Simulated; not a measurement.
# Ti2Al2, PBEsol: a self-consistent calculation at fixed positions

Program: an electronic-structure code (development build), plane waves with its own PAW datasets. The cell is a known structure type with other elements put in, at an estimated volume. It was generated, and needn't be a real material.

## Input

Lengths are in Å, energies in eV and positions fractional. Keys for the starting density, mixing and convergence are left out.

```yaml
crystal:
  lattice:
    - [2.53735784, 2.53735784, 5.07471569]
    - [-2.53735784, 2.53735784, 0.0]
    - [2.53735784, 2.53735784, 0.0]
  atoms:
    - { symbol: Ti, position: [0.0, 0.0, 0.0], spin: 1, spin_axis: [0.03462, 0.92887, 0.36879] }
    - { symbol: Ti, position: [0.5, 0.5, 0.0], spin: 1, spin_axis: [-0.51226, -0.26858, 0.81575] }
    - { symbol: Al, position: [0.0, 0.5, 0.5] }
    - { symbol: Al, position: [0.5, 0.0, 0.5] }
kpoints:
  mp_grid: { grid: [4, 5, 6], shift: [0.0, 0.5, 0.5] }
magnetization:
  noncollinear: true
  spin_orbit: false
scf:
  occupations: { method: gaussian, width: 0.1937 }
hamiltonian:
  pseudopotentials: { kind: paw }
  xc: pbesol
basis:
  ecutwfc: 420
```

## Result

- Free energy: -5995.6859 eV per cell, -1498.9215 eV per atom (its zero depends on the PAW datasets)
- Energy extrapolated to zero smearing: -5995.6442 eV per cell
- Valence electrons: 30
- k-points at the start of the run: 36
- Spin: spinor wavefunctions, with every site's spin moment under 0.01 μB

Electrons near each atom are the smooth valence density's integral over a sphere (radii in Å: Ti 1.40, Al 1.40). The spheres may overlap, only waves up to 11 Å⁻¹ are summed, and the values aren't ionic charges.

| Atom | Electrons |
|---|---|
| Ti 1 | 11.08 |
| Ti 2 | 11.08 |
| Al 3 | 2.49 |
| Al 4 | 2.49 |

Long-wave Fourier components of the smooth valence density, as its integral over the cell times exp(-iG·r), in electrons:

| h k l | d, Å | Re | Im |
|---|---|---|---|
| 0 0 1 | 2.930 | 13.4 | 0.00 |
| 1 1 0 | 2.930 | 13.3 | 0.00 |
| 1 -1 0 | 2.930 | 13.3 | 0.00 |
| 2 0 1 | 2.930 | 13.3 | 0.00 |
| 2 0 0 | 2.537 | 12.8 | 0.00 |
| 1 1 1 | 2.537 | 12.8 | 0.00 |
| 1 -1 1 | 2.537 | 12.8 | 0.00 |
| 1 1 -1 | 1.794 | 8.07 | 0.00 |
| 1 -1 -1 | 1.794 | 8.07 | 0.00 |
| 3 1 1 | 1.794 | 8.07 | 0.00 |
| 3 -1 1 | 1.794 | 8.07 | 0.00 |
| 0 2 0 | 1.794 | 8.06 | 0.00 |
| 2 0 2 | 1.794 | 8.07 | 0.00 |
| 2 0 -1 | 1.530 | 6.63 | 0.00 |

This state isn't known to be the ground state.
